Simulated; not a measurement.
# Ga2Ru2, a composed functional: a self-consistent calculation at fixed positions

Program: an electronic-structure code (development build), plane waves with its own PAW datasets. The cell is a crystal's, with a point defect. It was generated, and needn't be a real material.

## Input

Lengths are in Å, energies in eV and positions fractional. Keys for the starting density, mixing and convergence are left out.

```yaml
crystal:
  lattice:
    - [3.07508, -0.058466, -2.969573]
    - [-0.053079, 3.052348, 0.005387]
    - [3.032042, -0.047693, 2.926534]
  atoms:
    - { symbol: Ga, position: [0.995762, 0.969526, 0.990115] }
    - { symbol: Ru, position: [0.47996, 0.013665, 0.491485] }
    - { symbol: Ga, position: [0.995256, 0.471412, 0.517159] }
    - { symbol: Ru, position: [0.499338, 0.52745, 0.004987] }
kpoints:
  mp_grid: { grid: [4, 6, 4], shift: [0.5, 0.0, 0.5] }
magnetization:
  spin_polarized: false
scf:
  occupations: { method: fermi_dirac }
  lower_state_search: "off"
hamiltonian:
  pseudopotentials: { kind: paw }
  xc: { exchange: { pbe: 0.9, rpw86: 0.1 }, correlation: vwn5 }
basis:
  ecutwfc: 420
```

## Result

- Free energy: -19504.7643 eV per cell, -4876.1911 eV per atom (its zero depends on the PAW datasets)
- Energy extrapolated to zero smearing: -19504.6840 eV per cell
- Valence electrons: 58
- k-points at the start of the run: 48
- Spin: not polarised

Electrons near each atom are the smooth valence density's integral over a sphere (radii in Å: Ga 1.40, Ru 1.40). The spheres may overlap, only waves up to 11 Å⁻¹ are summed, and the values aren't ionic charges.

| Atom | Electrons |
|---|---|
| Ga 1 | 12.48 |
| Ru 2 | 15.44 |
| Ga 3 | 12.47 |
| Ru 4 | 15.44 |

Long-wave Fourier components of the smooth valence density, as the integral over the cell of the density times exp(-iG·r), in electrons:

| h k l | d, Å | Re | Im |
|---|---|---|---|
| 1 0 0 | 4.271 | -3.35 | -1.00 |
| 0 0 1 | 4.211 | 0.05 | 0.76 |
| 1 0 1 | 3.052 | -0.17 | 3.60 |
| 0 1 0 | 3.051 | 0.09 | 0.97 |
| 1 0 -1 | 2.948 | 0.06 | -1.19 |
| 1 -1 0 | 2.514 | 0.04 | -0.41 |
| 0 1 -1 | 2.496 | 0.04 | 5.66 |
| 1 1 0 | 2.452 | -0.12 | -1.58 |
| 0 1 1 | 2.446 | 0.32 | 4.48 |
| 1 -1 1 | 2.196 | 27.8 | 0.07 |
| 2 0 0 | 2.135 | 27.0 | 2.45 |
| 1 -1 -1 | 2.123 | 26.9 | 0.39 |
| 1 1 1 | 2.121 | 26.8 | 2.08 |
| 1 1 -1 | 2.116 | 26.7 | 2.45 |

This state isn't known to be the ground state.
